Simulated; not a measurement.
# H2VO8Cs, r2SCAN with spin-orbit coupling: a self-consistent calculation at fixed positions

Program: an electronic-structure code (development build), plane waves with its own PAW datasets. The cell is a known structure type with other elements put in, at an estimated volume. It was generated, and needn't be a real material.

## Input

Lengths are in Å, energies in eV and positions fractional. Keys for the starting density, mixing and convergence are left out.

```yaml
crystal:
  lattice:
    - [5.355373, 0.0, 0.0]
    - [-2.677687, 4.637893, 0.0]
    - [0.0, 0.0, 7.544058]
  atoms:
    - { symbol: H, position: [0.6667, 0.3333, 0.28729] }
    - { symbol: H, position: [0.3333, 0.6667, 0.71271] }
    - { symbol: V, position: [0.0, 0.0, 0.5] }
    - { symbol: O, position: [0.6667, 0.3333, 0.0735] }
    - { symbol: O, position: [0.3333, 0.6667, 0.9265] }
    - { symbol: Cs, position: [0.0, 0.0, 0.0] }
    - { symbol: O, position: [0.1627, 0.8373, 0.6445] }
    - { symbol: O, position: [0.1627, 0.3254, 0.6445] }
    - { symbol: O, position: [0.6746, 0.8373, 0.6445] }
    - { symbol: O, position: [0.8373, 0.1627, 0.3555] }
    - { symbol: O, position: [0.3254, 0.1627, 0.3555] }
    - { symbol: O, position: [0.8373, 0.6746, 0.3555] }
kpoints:
  mp_grid: { grid: [4, 4, 3], shift: [0.0, 0.0, 0.0] }
magnetization:
  noncollinear: true
  spin_orbit: true
scf:
  occupations: { method: cold, width: 0.0494 }
hamiltonian:
  pseudopotentials: { kind: paw_fr }
  xc: r2scan
basis:
  ecutwfc: 500
```

## Result

- Free energy: -13144.9417 eV per cell, -1095.4118 eV per atom (its zero depends on the PAW datasets)
- Energy extrapolated to zero smearing: -13144.9441 eV per cell
- Valence electrons: 72
- k-points at the start of the run: 17
- Spin: spinor wavefunctions, with every site's spin moment under 0.01 μB

Electrons near each atom are the smooth valence density's integral over a sphere (radii in Å: H 0.66, V 1.40, O 0.95, Cs 1.40). The spheres may overlap, only waves up to 11 Å⁻¹ are summed, and the values aren't ionic charges.

| Atom | Electrons |
|---|---|
| H 1 | 0.39 |
| H 2 | 0.39 |
| V 3 | 13.92 |
| O 4 | 5.20 |
| O 5 | 5.20 |
| Cs 6 | 6.68 |
| O 7 | 5.40 |
| O 8 | 5.40 |
| O 9 | 5.40 |
| O 10 | 5.40 |
| O 11 | 5.40 |
| O 12 | 5.40 |

Long-wave Fourier components of the smooth valence density, as its integral over the cell times exp(-iG·r), in electrons:

| h k l | d, Å | Re | Im |
|---|---|---|---|
| 0 0 1 | 7.544 | -15.7 | 0.00 |
| 0 1 0 | 4.638 | 15.9 | 0.00 |
| 1 0 0 | 4.638 | 15.9 | 0.00 |
| 1 -1 0 | 4.638 | 15.9 | 0.00 |
| 0 1 1 | 3.951 | -24.1 | 0.00 |
| 0 1 -1 | 3.951 | -1.59 | 0.00 |
| 1 0 1 | 3.951 | -1.59 | 0.00 |
| 1 0 -1 | 3.951 | -24.1 | 0.00 |
| 1 -1 1 | 3.951 | -24.1 | 0.00 |
| 1 -1 -1 | 3.951 | -1.59 | 0.00 |
| 0 0 2 | 3.772 | 11.4 | 0.00 |
| 0 1 2 | 2.926 | 8.61 | 0.00 |
| 0 1 -2 | 2.926 | 6.17 | 0.00 |
| 1 0 2 | 2.926 | 6.17 | 0.00 |

A later search on this cell and these settings reached a state 356 meV per atom lower, so the state above isn't the ground state.
